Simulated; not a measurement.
# NaBeH3, PBE: a self-consistent calculation at fixed positions

Program: an electronic-structure code (development build), plane waves with its own PAW datasets. The cell is disordered. It was generated, and needn't be a real material.

## Input

Lengths are in Å, energies in eV and positions fractional. Keys for the starting density, mixing and convergence are left out.

```yaml
crystal:
  lattice:
    - [3.149551, 0.120432, 0.40572]
    - [-0.628434, 3.349621, -0.070324]
    - [-0.50556, -0.427347, 3.214208]
  atoms:
    - { symbol: Na, position: [0.112384, 0.659236, 0.126123] }
    - { symbol: Be, position: [0.687525, 0.151454, 0.453222] }
    - { symbol: H, position: [0.976734, 0.104814, 0.826468] }
    - { symbol: H, position: [0.499548, 0.78593, 0.670295] }
    - { symbol: H, position: [0.21534, 0.126806, 0.575617] }
kpoints:
  mp_grid: { grid: [6, 5, 6], shift: [0.5, 0.0, 0.5] }
magnetization:
  spin_polarized: false
scf:
  occupations: { method: gaussian, width: 0.076 }
  lower_state_search: "off"
hamiltonian:
  pseudopotentials: { kind: paw }
  xc: pbe
basis:
  ecutwfc: 420
```

## Result

- Free energy: -1623.2519 eV per cell, -324.6504 eV per atom (its zero depends on the PAW datasets)
- Energy extrapolated to zero smearing: -1623.2515 eV per cell
- Valence electrons: 14
- k-points at the start of the run: 90
- Spin: not polarised

Electrons near each atom are the smooth valence density's integral over a sphere (radii in Å: Na 1.40, Be 1.31, H 0.66). The spheres may overlap, only waves up to 11 Å⁻¹ are summed, and the values aren't ionic charges.

| Atom | Electrons |
|---|---|
| Na 1 | 8.74 |
| Be 2 | 2.13 |
| H 3 | 0.70 |
| H 4 | 0.67 |
| H 5 | 0.70 |

Long-wave Fourier components of the smooth valence density, as its integral over the cell times exp(-iG·r), in electrons:

| h k l | d, Å | Re | Im |
|---|---|---|---|
| 0 1 0 | 3.344 | -2.05 | 4.99 |
| 0 0 1 | 3.254 | 3.51 | -3.51 |
| 1 0 0 | 3.139 | 4.98 | -4.38 |
| 0 1 -1 | 2.495 | -6.27 | 0.66 |
| 1 -1 0 | 2.487 | -5.33 | -0.94 |
| 1 0 -1 | 2.319 | 6.29 | 0.84 |
| 1 0 1 | 2.203 | 1.06 | -5.20 |
| 0 1 1 | 2.198 | 0.91 | 6.11 |
| 1 1 0 | 2.131 | 0.85 | 4.45 |
| 1 -1 1 | 2.028 | -5.50 | 3.03 |
| 1 -1 -1 | 1.927 | -1.98 | -4.76 |
| 1 1 -1 | 1.885 | -3.31 | 4.32 |
| 1 1 1 | 1.696 | 4.60 | 3.25 |
| 0 2 0 | 1.672 | -2.12 | -4.63 |

This state isn't known to be the ground state.
